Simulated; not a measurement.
# ZrRb2Br6, a composed functional: a self-consistent calculation at fixed positions

Program: an electronic-structure code (development build), plane waves with its own PAW datasets. The cell is a known structure type with other elements put in, at an estimated volume. It was generated, and needn't be a real material.

## Input

Lengths are in Å, energies in eV and positions fractional. Keys for the starting density, mixing and convergence are left out.

```yaml
crystal:
  lattice:
    - [0.0, 5.323015, 5.323015]
    - [5.323015, 0.0, 5.323015]
    - [5.323015, 5.323015, 0.0]
  atoms:
    - { symbol: Zr, position: [0.0, 0.0, 0.0] }
    - { symbol: Rb, position: [0.25, 0.25, 0.25] }
    - { symbol: Rb, position: [0.75, 0.75, 0.75] }
    - { symbol: Br, position: [0.765, 0.235, 0.235] }
    - { symbol: Br, position: [0.235, 0.765, 0.235] }
    - { symbol: Br, position: [0.235, 0.765, 0.765] }
    - { symbol: Br, position: [0.765, 0.235, 0.765] }
    - { symbol: Br, position: [0.235, 0.235, 0.765] }
    - { symbol: Br, position: [0.765, 0.765, 0.235] }
kpoints:
  mp_grid: { grid: [3, 3, 3], shift: [0.0, 0.0, 0.0] }
magnetization:
  spin_polarized: false
scf:
  occupations: { method: fermi_dirac }
  lower_state_search: "off"
hamiltonian:
  pseudopotentials: { kind: paw }
  xc: { exchange: r2scan, correlation: pbe }
basis:
  ecutwfc: 500
```

## Result

- Free energy: -27521.1066 eV per cell, -3057.9007 eV per atom (its zero depends on the PAW datasets)
- Energy extrapolated to zero smearing: -27521.1066 eV per cell
- Valence electrons: 72
- k-points at the start of the run: 4
- Spin: not polarised

Electrons near each atom are the smooth valence density's integral over a sphere (radii in Å: Zr 1.40, Rb 1.40, Br 1.40). The spheres may overlap, only waves up to 11 Å⁻¹ are summed, and the values aren't ionic charges.

| Atom | Electrons |
|---|---|
| Zr 1 | 10.17 |
| Rb 2 | 7.45 |
| Rb 3 | 7.45 |
| Br 4 | 6.23 |
| Br 5 | 6.23 |
| Br 6 | 6.23 |
| Br 7 | 6.23 |
| Br 8 | 6.23 |
| Br 9 | 6.23 |

Long-wave Fourier components of the smooth valence density, as its integral over the cell times exp(-iG·r), in electrons:

| h k l | d, Å | Re | Im |
|---|---|---|---|
| 0 0 1 | 6.146 | 12.9 | 0.00 |
| 0 1 0 | 6.146 | 12.9 | 0.00 |
| 1 0 0 | 6.146 | 12.9 | 0.00 |
| 1 1 1 | 6.146 | 12.9 | 0.00 |
| 0 1 1 | 5.323 | 6.70 | 0.00 |
| 1 0 1 | 5.323 | 6.70 | 0.00 |
| 1 1 0 | 5.323 | 6.70 | 0.00 |
| 0 1 -1 | 3.764 | 9.95 | 0.00 |
| 1 0 -1 | 3.764 | 9.95 | 0.00 |
| 1 1 2 | 3.764 | 9.95 | 0.00 |
| 1 -1 0 | 3.764 | 9.95 | 0.00 |
| 1 2 1 | 3.764 | 9.95 | 0.00 |
| 2 1 1 | 3.764 | 9.95 | 0.00 |
| 0 1 2 | 3.210 | 5.61 | 0.00 |

This state isn't known to be the ground state.
